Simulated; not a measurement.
# O6Rb2Na4Si2, r2SCAN: a self-consistent calculation at fixed positions

Program: an electronic-structure code (development build), plane waves with its own PAW datasets. The cell is a slab in vacuum. It was generated, and needn't be a real material.

## Input

Lengths are in Å, energies in eV and positions fractional. Keys for the starting density, mixing and convergence are left out.

```yaml
crystal:
  lattice:
    - [6.369429, 0.0, 0.0]
    - [-0.162523, 5.773445, 0.0]
    - [0.0, 0.0, 21.90660482]
  atoms:
    - { symbol: O, position: [0.273661, 0.95334, 0.61198917] }
    - { symbol: O, position: [0.274094, 0.522485, 0.61125237] }
    - { symbol: O, position: [0.756548, 0.024891, 0.53107991] }
    - { symbol: O, position: [0.767642, 0.452143, 0.53165904] }
    - { symbol: Rb, position: [0.746607, 0.742235, 0.41116833] }
    - { symbol: Rb, position: [0.257098, 0.256769, 0.47052893] }
    - { symbol: O, position: [0.255105, 0.740395, 0.45044266] }
    - { symbol: O, position: [0.747016, 0.25328, 0.43471066] }
    - { symbol: Na, position: [0.495104, 0.755078, 0.54138085] }
    - { symbol: Na, position: [0.037253, 0.743655, 0.53816914] }
    - { symbol: Na, position: [0.993059, 0.228567, 0.60935509] }
    - { symbol: Na, position: [0.534198, 0.233356, 0.61043786] }
    - { symbol: Si, position: [0.252853, 0.759518, 0.38801083] }
    - { symbol: Si, position: [0.755321, 0.248634, 0.49914589] }
kpoints:
  mp_grid: { grid: [3, 3, 1], shift: [0.0, 0.5, 0.0] }
magnetization:
  spin_polarized: false
scf:
  occupations: { method: gaussian, width: 0.0312 }
  lower_state_search: "off"
hamiltonian:
  pseudopotentials: { kind: paw }
  xc: r2scan
efield:
  axis: 3
  dipole_correction: true
basis:
  ecutwfc: 500
```

## Result

- Free energy: -17197.8576 eV per cell, -1228.4184 eV per atom (its zero depends on the PAW datasets)
- Energy extrapolated to zero smearing: -17197.8514 eV per cell
- Valence electrons: 98
- k-points at the start of the run: 5
- Spin: not polarised

Electrons near each atom are the smooth valence density's integral over a sphere (radii in Å: O 0.95, Rb 1.40, Na 1.40, Si 1.40). The spheres may overlap, only waves up to 11 Å⁻¹ are summed, and the values aren't ionic charges.

| Atom | Electrons |
|---|---|
| O 1 | 5.41 |
| O 2 | 5.40 |
| O 3 | 5.95 |
| O 4 | 6.04 |
| Rb 5 | 7.48 |
| Rb 6 | 7.48 |
| O 7 | 6.01 |
| O 8 | 5.96 |
| Na 9 | 8.38 |
| Na 10 | 8.34 |
| Na 11 | 8.27 |
| Na 12 | 8.33 |
| Si 13 | 5.35 |
| Si 14 | 9.68 |

Long-wave Fourier components of the smooth valence density, as its integral over the cell times exp(-iG·r), in electrons:

| h k l | d, Å | Re | Im |
|---|---|---|---|
| 0 0 1 | 21.907 | -86.0 | 12.8 |
| 0 0 2 | 10.953 | 55.7 | -19.9 |
| 0 0 3 | 7.302 | -20.2 | 18.2 |
| 1 0 0 | 6.367 | -1.71 | -0.63 |
| 1 0 1 | 6.114 | 6.99 | -2.10 |
| 1 0 -1 | 6.114 | -4.64 | -0.37 |
| 0 1 0 | 5.773 | 0.92 | 0.24 |
| 0 1 1 | 5.583 | 7.71 | -0.03 |
| 0 1 -1 | 5.583 | -8.83 | -2.75 |
| 1 0 2 | 5.505 | -7.95 | 6.58 |
| 1 0 -2 | 5.505 | 8.21 | 4.24 |
| 0 0 4 | 5.477 | -6.97 | -9.48 |
| 0 1 2 | 5.107 | -11.4 | 2.15 |
| 0 1 -2 | 5.107 | 10.8 | 6.45 |

This state isn't known to be the ground state.
